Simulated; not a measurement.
# Si4Dy2Au4, PBE: a self-consistent calculation at fixed positions

Program: an electronic-structure code (development build), plane waves with its own PAW datasets. The cell is strained, with displaced atoms. It was generated, and needn't be a real material.

## Input

Lengths are in Å, energies in eV and positions fractional. Keys for the starting density, mixing and convergence are left out.

```yaml
crystal:
  lattice:
    - [-2.135609, 2.104554, 5.131226]
    - [4.252194, -0.080581, 0.025581]
    - [1.974448, 6.380939, -5.226156]
  atoms:
    - { symbol: Si, position: [0.087394, 0.395242, 0.300097] }
    - { symbol: Si, position: [0.599468, 0.395067, 0.815759] }
    - { symbol: Si, position: [0.412908, 0.59076, 0.200509] }
    - { symbol: Si, position: [0.912791, 0.607969, 0.695809] }
    - { symbol: Dy, position: [0.991431, 0.985641, 0.991751] }
    - { symbol: Dy, position: [0.474817, 0.987678, 0.496171] }
    - { symbol: Au, position: [0.107675, 0.245418, 0.624317] }
    - { symbol: Au, position: [0.649146, 0.270708, 0.122278] }
    - { symbol: Au, position: [0.363355, 0.719291, 0.864696] }
    - { symbol: Au, position: [0.875328, 0.740998, 0.390376] }
kpoints:
  mp_grid: { grid: [4, 5, 3], shift: [0.5, 0.5, 0.0] }
magnetization:
  spin_polarized: false
scf:
  occupations: { method: fermi_dirac }
  lower_state_search: "off"
hamiltonian:
  pseudopotentials: { kind: paw }
  xc: pbe
basis:
  ecutwfc: 420
```

## Result

- Free energy: -76349.5594 eV per cell, -7634.9559 eV per atom (its zero depends on the PAW datasets)
- Energy extrapolated to zero smearing: -76348.7664 eV per cell
- Valence electrons: 132
- k-points at the start of the run: 30
- Spin: not polarised

Electrons near each atom are the smooth valence density's integral over a sphere (radii in Å: Si 1.40, Dy 1.40, Au 1.40). The spheres may overlap, only waves up to 11 Å⁻¹ are summed, and the values aren't ionic charges.

| Atom | Electrons |
|---|---|
| Si 1 | 3.66 |
| Si 2 | 3.64 |
| Si 3 | 3.53 |
| Si 4 | 3.75 |
| Dy 5 | 17.87 |
| Dy 6 | 17.85 |
| Au 7 | 18.01 |
| Au 8 | 18.03 |
| Au 9 | 18.01 |
| Au 10 | 18.01 |

Long-wave Fourier components of the smooth valence density, as its integral over the cell times exp(-iG·r), in electrons:

| h k l | d, Å | Re | Im |
|---|---|---|---|
| 0 0 1 | 7.906 | -1.62 | 2.56 |
| 1 0 0 | 5.290 | 4.20 | 0.49 |
| 1 0 -1 | 5.167 | -27.8 | 1.65 |
| 0 0 2 | 3.953 | 25.3 | 2.14 |
| 0 1 0 | 3.946 | 18.6 | 2.24 |
| 1 -1 -1 | 3.915 | 26.4 | -0.57 |
| 1 0 1 | 3.893 | 24.2 | 4.51 |
| 1 -1 0 | 3.779 | -0.29 | -0.31 |
| 1 0 -2 | 3.748 | -0.37 | 3.47 |
| 0 1 1 | 3.683 | -4.26 | -1.10 |
| 0 1 -1 | 3.396 | -1.35 | -2.17 |
| 1 -1 -2 | 3.288 | 1.82 | -7.17 |
| 1 -1 1 | 3.060 | -17.3 | 2.84 |
| 0 1 2 | 2.946 | -16.7 | 2.47 |

This state isn't known to be the ground state.
